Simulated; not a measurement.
# Ge, r2SCAN: a self-consistent calculation at fixed positions

Program: an electronic-structure code (development build), plane waves with its own PAW datasets. The system is an isolated atom, molecule or cluster in a periodic box.

## Input

Lengths are in Å, energies in eV and positions fractional. Keys for the starting density, mixing and convergence are left out.

```yaml
crystal:
  lattice:
    - [9.430056, 0.0, 0.0]
    - [0.0, 11.24778, 0.0]
    - [0.0, 0.0, 10.32764]
  atoms:
    - { symbol: Ge, position: [0.454041, 0.359449, 0.721174] }
kpoints:
  mp_grid: { grid: [1, 1, 1], shift: [0.0, 0.0, 0.0] }
magnetization:
  spin_polarized: false
scf:
  occupations: { method: fermi_dirac }
  lower_state_search: "off"
hamiltonian:
  pseudopotentials: { kind: paw }
  xc: r2scan
basis:
  ecutwfc: 500
```

## Result

- Free energy: -4298.1811 eV per cell, -4298.1811 eV per atom (its zero depends on the PAW datasets)
- Energy extrapolated to zero smearing: -4297.9901 eV per cell
- Valence electrons: 14
- k-points at the start of the run: 1
- Spin: not polarised

Electrons near each atom are the smooth valence density's integral over a sphere (radii in Å: Ge 1.40). The spheres may overlap, only waves up to 11 Å⁻¹ are summed, and the values aren't ionic charges.

| Atom | Electrons |
|---|---|
| Ge 1 | 12.31 |

Long-wave Fourier components of the smooth valence density, as its integral over the cell times exp(-iG·r), in electrons:

| h k l | d, Å | Re | Im |
|---|---|---|---|
| 0 1 0 | 11.248 | -8.56 | -10.4 |
| 0 0 1 | 10.328 | -2.41 | 13.2 |
| 1 0 0 | 9.430 | -12.7 | -3.78 |
| 0 1 1 | 7.607 | 11.3 | -6.27 |
| 0 1 -1 | 7.607 | -8.35 | 9.87 |
| 1 1 0 | 7.226 | 4.99 | 11.8 |
| 1 -1 0 | 7.226 | 10.6 | -7.19 |
| 1 0 1 | 6.964 | 5.78 | -11.4 |
| 1 0 -1 | 6.964 | -1.37 | 12.7 |
| 1 1 1 | 5.921 | -12.1 | 2.67 |
| 1 1 -1 | 5.921 | 10.3 | -6.77 |
| 1 -1 1 | 5.921 | 4.96 | 11.3 |
| 1 -1 -1 | 5.921 | -8.65 | -8.83 |
| 0 2 0 | 5.624 | -2.37 | 12.0 |

This state isn't known to be the ground state.
